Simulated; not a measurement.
# La6S8, a composed functional: a self-consistent calculation at fixed positions

Program: an electronic-structure code (development build), plane waves with its own PAW datasets. The cell is strained, with displaced atoms. It was generated, and needn't be a real material.

## Input

Lengths are in Å, energies in eV and positions fractional. Keys for the starting density, mixing and convergence are left out.

```yaml
crystal:
  lattice:
    - [-4.2964, 4.384657, 4.117794]
    - [4.244124, -4.446476, 4.127337]
    - [4.310132, 4.460208, -4.179613]
  atoms:
    - { symbol: La, position: [0.195048, 0.597306, 0.333819] }
    - { symbol: La, position: [0.397083, 0.225388, 0.615511] }
    - { symbol: La, position: [0.734959, 0.856925, 0.131596] }
    - { symbol: La, position: [0.146197, 0.786139, 0.872996] }
    - { symbol: La, position: [0.655477, 0.378857, 0.286127] }
    - { symbol: La, position: [0.863705, 0.124271, 0.70625] }
    - { symbol: S, position: [0.198256, 0.160151, 0.138713] }
    - { symbol: S, position: [0.818179, 0.478256, 0.993689] }
    - { symbol: S, position: [0.476605, 0.022846, 0.334174] }
    - { symbol: S, position: [0.01155, 0.829109, 0.487393] }
    - { symbol: S, position: [0.318712, 0.492109, 0.982352] }
    - { symbol: S, position: [0.598377, 0.620316, 0.630329] }
    - { symbol: S, position: [0.006013, 0.366132, 0.514368] }
    - { symbol: S, position: [0.502813, 0.94406, 0.831969] }
kpoints:
  mp_grid: { grid: [3, 3, 3], shift: [0.0, 0.0, 0.0] }
magnetization:
  spin_polarized: false
scf:
  occupations: { method: fermi_dirac }
  lower_state_search: "off"
hamiltonian:
  pseudopotentials: { kind: paw }
  xc:
    exchange: { pbe: { weight: 1.0, kappa: 0.865, mu: 0.1216 } }
    correlation: pbesol
basis:
  ecutwfc: 420
```

## Result

- Free energy: -44063.6606 eV per cell, -3147.4043 eV per atom (its zero depends on the PAW datasets)
- Energy extrapolated to zero smearing: -44063.5576 eV per cell
- Valence electrons: 114
- k-points at the start of the run: 14
- Spin: not polarised

Electrons near each atom are the smooth valence density's integral over a sphere (radii in Å: La 1.40, S 1.32). The spheres may overlap, only waves up to 11 Å⁻¹ are summed, and the values aren't ionic charges.

| Atom | Electrons |
|---|---|
| La 1 | 8.31 |
| La 2 | 8.39 |
| La 3 | 8.23 |
| La 4 | 8.36 |
| La 5 | 8.38 |
| La 6 | 8.26 |
| S 7 | 5.43 |
| S 8 | 5.44 |
| S 9 | 5.58 |
| S 10 | 5.51 |
| S 11 | 5.37 |
| S 12 | 5.39 |
| S 13 | 5.49 |
| S 14 | 5.43 |

Long-wave Fourier components of the smooth valence density, as its integral over the cell times exp(-iG·r), in electrons:

| h k l | d, Å | Re | Im |
|---|---|---|---|
| 0 0 1 | 6.158 | -3.36 | -1.24 |
| 1 -1 0 | 6.139 | -5.28 | -3.76 |
| 0 1 -1 | 6.074 | 0.63 | 1.54 |
| 1 0 0 | 5.987 | -1.29 | -1.08 |
| 1 0 -1 | 5.973 | -1.88 | -1.39 |
| 0 1 0 | 5.899 | -0.88 | -0.51 |
| 1 -1 1 | 4.422 | -1.40 | 3.40 |
| 1 -1 -1 | 4.277 | 4.36 | 2.13 |
| 1 1 -1 | 4.122 | -4.24 | -8.60 |
| 0 1 -2 | 3.576 | 2.44 | 7.69 |
| 1 -2 1 | 3.553 | -2.21 | -10.0 |
| 2 -1 0 | 3.533 | -5.27 | 8.23 |
| 1 0 1 | 3.524 | 0.53 | 1.89 |
| 1 0 -2 | 3.516 | -1.66 | -6.79 |

This state isn't known to be the ground state.
